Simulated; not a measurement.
# Pb2Ho8H2, PBEsol: a self-consistent calculation at fixed positions

Program: an electronic-structure code (development build), plane waves with its own PAW datasets. The cell is a known structure type with other elements put in, at an estimated volume. It was generated, and needn't be a real material.

## Input

Lengths are in Å, energies in eV and positions fractional. Keys for the starting density, mixing and convergence are left out.

```yaml
crystal:
  lattice:
    - [0.0, 6.358529, 0.0]
    - [6.358529, 0.0, 0.0]
    - [3.179265, 3.179265, -6.439307]
  atoms:
    - { symbol: Pb, position: [0.875, 0.625, 0.75] }
    - { symbol: Pb, position: [0.125, 0.375, 0.25] }
    - { symbol: Ho, position: [0.8263, 0.9759, 0.4362] }
    - { symbol: Ho, position: [0.4759, 0.7375, 0.9362] }
    - { symbol: Ho, position: [0.2375, 0.5879, 0.4362] }
    - { symbol: Ho, position: [0.0879, 0.3263, 0.9362] }
    - { symbol: Ho, position: [0.1737, 0.0241, 0.5638] }
    - { symbol: Ho, position: [0.5241, 0.2625, 0.0638] }
    - { symbol: Ho, position: [0.7625, 0.4121, 0.5638] }
    - { symbol: Ho, position: [0.9121, 0.6737, 0.0638] }
    - { symbol: H, position: [0.375, 0.125, 0.75] }
    - { symbol: H, position: [0.625, 0.875, 0.25] }
kpoints:
  mp_grid: { grid: [3, 3, 3], shift: [0.0, 0.0, 0.0] }
magnetization:
  spin_polarized: false
scf:
  occupations: { method: fermi_dirac }
  lower_state_search: "off"
hamiltonian:
  pseudopotentials: { kind: paw }
  xc: pbesol
basis:
  ecutwfc: 420
```

## Result

- Free energy: -113179.8308 eV per cell, -9431.6526 eV per atom (its zero depends on the PAW datasets)
- Energy extrapolated to zero smearing: -113177.5324 eV per cell
- Valence electrons: 198
- k-points at the start of the run: 6
- Spin: not polarised

Electrons near each atom are the smooth valence density's integral over a sphere (radii in Å: Pb 1.40, Ho 1.40, H 0.66). The spheres may overlap, only waves up to 11 Å⁻¹ are summed, and the values aren't ionic charges.

| Atom | Electrons |
|---|---|
| Pb 1 | 13.04 |
| Pb 2 | 13.04 |
| Ho 3 | 19.30 |
| Ho 4 | 19.30 |
| Ho 5 | 19.30 |
| Ho 6 | 19.30 |
| Ho 7 | 19.30 |
| Ho 8 | 19.30 |
| Ho 9 | 19.30 |
| Ho 10 | 19.30 |
| H 11 | 0.57 |
| H 12 | 0.57 |

Long-wave Fourier components of the smooth valence density, as its integral over the cell times exp(-iG·r), in electrons:

| h k l | d, Å | Re | Im |
|---|---|---|---|
| 0 1 0 | 5.702 | -29.9 | 0.00 |
| 1 0 0 | 5.702 | 29.9 | 0.00 |
| 0 1 1 | 5.702 | -29.9 | 0.00 |
| 1 0 1 | 5.702 | -29.9 | 0.00 |
| 1 -1 1 | 3.686 | 15.1 | 0.00 |
| 1 -1 -1 | 3.686 | -15.1 | 0.00 |
| 1 1 0 | 3.686 | -15.1 | 0.00 |
| 1 1 2 | 3.686 | 15.1 | 0.00 |
| 0 1 -1 | 3.558 | -14.2 | 0.00 |
| 1 0 -1 | 3.558 | -14.2 | 0.00 |
| 0 1 2 | 3.558 | -14.2 | 0.00 |
| 1 0 2 | 3.558 | 14.2 | 0.00 |
| 0 0 2 | 3.220 | 61.5 | 0.00 |
| 0 2 1 | 3.179 | -73.3 | 0.00 |

This state isn't known to be the ground state.
